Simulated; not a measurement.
# Si8Hf4, PBE: a self-consistent calculation at fixed positions

Program: an electronic-structure code (development build), plane waves with its own PAW datasets. The cell is disordered. It was generated, and needn't be a real material.

## Input

Lengths are in Å, energies in eV and positions fractional. Keys for the starting density, mixing and convergence are left out.

```yaml
crystal:
  lattice:
    - [6.879878, 0.539408, -0.198389]
    - [0.568862, 6.324989, 1.06671]
    - [-0.242991, -0.312722, 5.031467]
  atoms:
    - { symbol: Si, position: [0.234074, 0.489444, 0.495479] }
    - { symbol: Si, position: [0.077631, 0.617239, 0.068991] }
    - { symbol: Si, position: [0.742097, 0.758084, 0.966908] }
    - { symbol: Si, position: [0.626459, 0.095468, 0.617174] }
    - { symbol: Hf, position: [0.595164, 0.483672, 0.307175] }
    - { symbol: Hf, position: [0.905914, 0.780725, 0.494052] }
    - { symbol: Hf, position: [0.903185, 0.332384, 0.802871] }
    - { symbol: Hf, position: [0.235984, 0.061188, 0.534214] }
    - { symbol: Si, position: [0.428981, 0.934716, 0.032869] }
    - { symbol: Si, position: [0.269981, 0.282144, 0.058552] }
    - { symbol: Si, position: [0.703352, 0.095909, 0.12759] }
    - { symbol: Si, position: [0.504092, 0.396525, 0.809588] }
kpoints:
  mp_grid: { grid: [3, 3, 4], shift: [0.0, 0.0, 0.5] }
magnetization:
  spin_polarized: false
scf:
  occupations: { method: fermi_dirac, width: 0.0138 }
  lower_state_search: "off"
hamiltonian:
  pseudopotentials: { kind: paw }
  xc: pbe
basis:
  ecutwfc: 420
```

## Result

- Free energy: -67969.4148 eV per cell, -5664.1179 eV per atom (its zero depends on the PAW datasets)
- Energy extrapolated to zero smearing: -67969.4125 eV per cell
- Valence electrons: 136
- k-points at the start of the run: 18
- Spin: not polarised

Electrons near each atom are the smooth valence density's integral over a sphere (radii in Å: Si 1.40, Hf 1.40). The spheres may overlap, only waves up to 11 Å⁻¹ are summed, and the values aren't ionic charges.

| Atom | Electrons |
|---|---|
| Si 1 | 3.66 |
| Si 2 | 3.57 |
| Si 3 | 3.76 |
| Si 4 | 3.70 |
| Hf 5 | 24.10 |
| Hf 6 | 24.11 |
| Hf 7 | 24.05 |
| Hf 8 | 23.95 |
| Si 9 | 3.61 |
| Si 10 | 3.79 |
| Si 11 | 3.80 |
| Si 12 | 3.91 |

Long-wave Fourier components of the smooth valence density, as its integral over the cell times exp(-iG·r), in electrons:

| h k l | d, Å | Re | Im |
|---|---|---|---|
| 1 0 0 | 6.781 | 15.1 | 16.0 |
| 0 1 0 | 6.314 | -9.03 | -10.7 |
| 1 1 0 | 5.070 | 0.76 | -23.0 |
| 0 0 1 | 4.997 | -36.1 | 4.30 |
| 1 -1 0 | 4.274 | 19.2 | -35.5 |
| 1 0 -1 | 4.228 | -11.4 | -20.0 |
| 0 1 1 | 4.158 | 0.98 | -3.46 |
| 1 0 1 | 3.845 | -4.72 | 36.8 |
| 0 1 -1 | 3.716 | -33.5 | -27.2 |
| 1 1 1 | 3.591 | 18.4 | -17.3 |
| 1 1 -1 | 3.527 | -9.51 | 10.1 |
| 1 -1 -1 | 3.499 | -17.0 | 62.2 |
| 2 0 0 | 3.391 | -0.34 | 11.7 |
| 2 1 0 | 3.224 | -30.3 | 17.1 |

This state isn't known to be the ground state.
